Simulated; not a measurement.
# CsF6Bi, a composed functional: a self-consistent calculation at fixed positions

Program: an electronic-structure code (development build), plane waves with its own PAW datasets. The cell is disordered. It was generated, and needn't be a real material.

## Input

Lengths are in Å, energies in eV and positions fractional. Keys for the starting density, mixing and convergence are left out.

```yaml
crystal:
  lattice:
    - [5.574037, -0.652244, 2.218241]
    - [-0.063923, 6.218166, 0.611527]
    - [0.019313, -1.298217, 4.65447]
  atoms:
    - { symbol: Cs, position: [0.193155, 0.904602, 0.878298] }
    - { symbol: F, position: [0.498614, 0.606168, 0.091172] }
    - { symbol: F, position: [0.866263, 0.110007, 0.592617] }
    - { symbol: F, position: [0.517628, 0.331127, 0.833553] }
    - { symbol: F, position: [0.649125, 0.32039, 0.129387] }
    - { symbol: F, position: [0.652867, 0.117854, 0.383858] }
    - { symbol: F, position: [0.328123, 0.243054, 0.391723] }
    - { symbol: Bi, position: [0.787869, 0.583183, 0.497561] }
kpoints:
  mp_grid: { grid: [3, 3, 4], shift: [0.5, 0.5, 0.0] }
magnetization:
  spin_polarized: false
scf:
  occupations: { method: gaussian, width: 0.0973 }
  lower_state_search: "off"
hamiltonian:
  pseudopotentials: { kind: paw }
  xc: { exchange: r2scan, correlation: pbe }
basis:
  ecutwfc: 500
```

## Result

- Free energy: -22939.5538 eV per cell, -2867.4442 eV per atom (its zero depends on the PAW datasets)
- Energy extrapolated to zero smearing: -22939.5438 eV per cell
- Valence electrons: 66
- k-points at the start of the run: 19
- Spin: not polarised

Electrons near each atom are the smooth valence density's integral over a sphere (radii in Å: Cs 1.40, F 0.96, Bi 1.40). The spheres may overlap, only waves up to 11 Å⁻¹ are summed, and the values aren't ionic charges.

| Atom | Electrons |
|---|---|
| Cs 1 | 6.67 |
| F 2 | 6.61 |
| F 3 | 6.55 |
| F 4 | 6.57 |
| F 5 | 6.52 |
| F 6 | 6.49 |
| F 7 | 6.55 |
| Bi 8 | 12.24 |

Long-wave Fourier components of the smooth valence density, as the integral over the cell of the density times exp(-iG·r), in electrons:

| h k l | d, Å | Re | Im |
|---|---|---|---|
| 0 1 0 | 6.153 | -5.97 | -13.5 |
| 1 0 0 | 5.564 | -14.7 | 15.8 |
| 0 0 1 | 4.403 | -8.81 | -3.84 |
| 1 0 1 | 4.348 | -6.92 | -4.51 |
| 1 -1 0 | 4.159 | 5.76 | -17.0 |
| 1 1 0 | 4.096 | 12.9 | 2.05 |
| 0 1 -1 | 3.875 | -0.47 | 0.92 |
| 1 -1 1 | 3.863 | 1.34 | 0.73 |
| 0 1 1 | 3.345 | -7.21 | 8.11 |
| 1 1 1 | 3.304 | 16.9 | 2.29 |
| 0 2 0 | 3.077 | -3.95 | -11.8 |
| 1 0 -1 | 2.950 | -11.6 | -15.9 |
| 2 0 1 | 2.901 | 10.6 | -8.74 |
| 2 0 0 | 2.782 | -4.92 | 0.50 |

This state isn't known to be the ground state.
